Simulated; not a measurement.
# Se6Sn2Cu4, PBE: a self-consistent calculation at fixed positions

Program: an electronic-structure code (development build), plane waves with its own PAW datasets. The cell is strained, with displaced atoms. It was generated, and needn't be a real material.

## Input

Lengths are in Å, energies in eV and positions fractional. Keys for the starting density, mixing and convergence are left out.

```yaml
crystal:
  lattice:
    - [3.585592, 5.953071, -0.009777]
    - [3.422399, -5.858711, 0.001448]
    - [2.304203, 0.03703, -6.540555]
  atoms:
    - { symbol: Se, position: [0.819114, 0.253774, 0.966703] }
    - { symbol: Se, position: [0.269053, 0.77645, 0.511434] }
    - { symbol: Sn, position: [0.462149, 0.309834, 0.93657] }
    - { symbol: Sn, position: [0.261303, 0.454254, 0.37224] }
    - { symbol: Se, position: [0.048882, 0.939994, 0.969933] }
    - { symbol: Se, position: [0.895383, 0.089259, 0.571753] }
    - { symbol: Cu, position: [0.765396, 0.918757, 0.898191] }
    - { symbol: Cu, position: [0.966671, 0.791845, 0.416905] }
    - { symbol: Cu, position: [0.623436, 0.15782, 0.406452] }
    - { symbol: Cu, position: [0.101797, 0.643856, 0.876255] }
    - { symbol: Se, position: [0.407321, 0.600202, 0.01345] }
    - { symbol: Se, position: [0.573069, 0.41484, 0.508465] }
kpoints:
  mp_grid: { grid: [3, 3, 3], shift: [0.0, 0.0, 0.0] }
magnetization:
  spin_polarized: false
scf:
  occupations: { method: fermi_dirac }
  lower_state_search: "off"
hamiltonian:
  pseudopotentials: { kind: paw }
  xc: pbe
basis:
  ecutwfc: 420
```

## Result

- Free energy: -71362.4099 eV per cell, -5946.8675 eV per atom (its zero depends on the PAW datasets)
- Energy extrapolated to zero smearing: -71362.3515 eV per cell
- Valence electrons: 200
- k-points at the start of the run: 14
- Spin: not polarised

Electrons near each atom are the smooth valence density's integral over a sphere (radii in Å: Se 1.40, Sn 1.40, Cu 1.40). The spheres may overlap, only waves up to 11 Å⁻¹ are summed, and the values aren't ionic charges.

| Atom | Electrons |
|---|---|
| Se 1 | 15.11 |
| Se 2 | 15.17 |
| Sn 3 | 12.33 |
| Sn 4 | 12.48 |
| Se 5 | 15.32 |
| Se 6 | 15.30 |
| Cu 7 | 19.45 |
| Cu 8 | 18.33 |
| Cu 9 | 18.65 |
| Cu 10 | 18.65 |
| Se 11 | 15.50 |
| Se 12 | 15.21 |

Long-wave Fourier components of the smooth valence density, as its integral over the cell times exp(-iG·r), in electrons:

| h k l | d, Å | Re | Im |
|---|---|---|---|
| 0 0 1 | 6.538 | 0.22 | 13.0 |
| 1 -1 0 | 5.904 | -3.86 | 2.50 |
| 1 0 0 | 5.827 | 12.8 | 10.2 |
| 0 1 0 | 5.704 | 6.82 | 8.99 |
| 1 0 1 | 5.174 | 1.71 | 13.3 |
| 0 1 1 | 5.080 | -10.4 | 14.1 |
| 1 -1 1 | 4.386 | 3.40 | 18.4 |
| 1 -1 -1 | 4.378 | 18.1 | 18.8 |
| 1 0 -1 | 3.826 | 14.1 | -14.2 |
| 0 1 -1 | 3.793 | 3.51 | -0.55 |
| 1 1 1 | 3.446 | -5.69 | 0.80 |
| 2 -1 0 | 3.419 | -5.68 | 3.08 |
| 1 -2 0 | 3.345 | 1.57 | -1.30 |
| 1 1 0 | 3.303 | 64.0 | 70.2 |

This state isn't known to be the ground state.
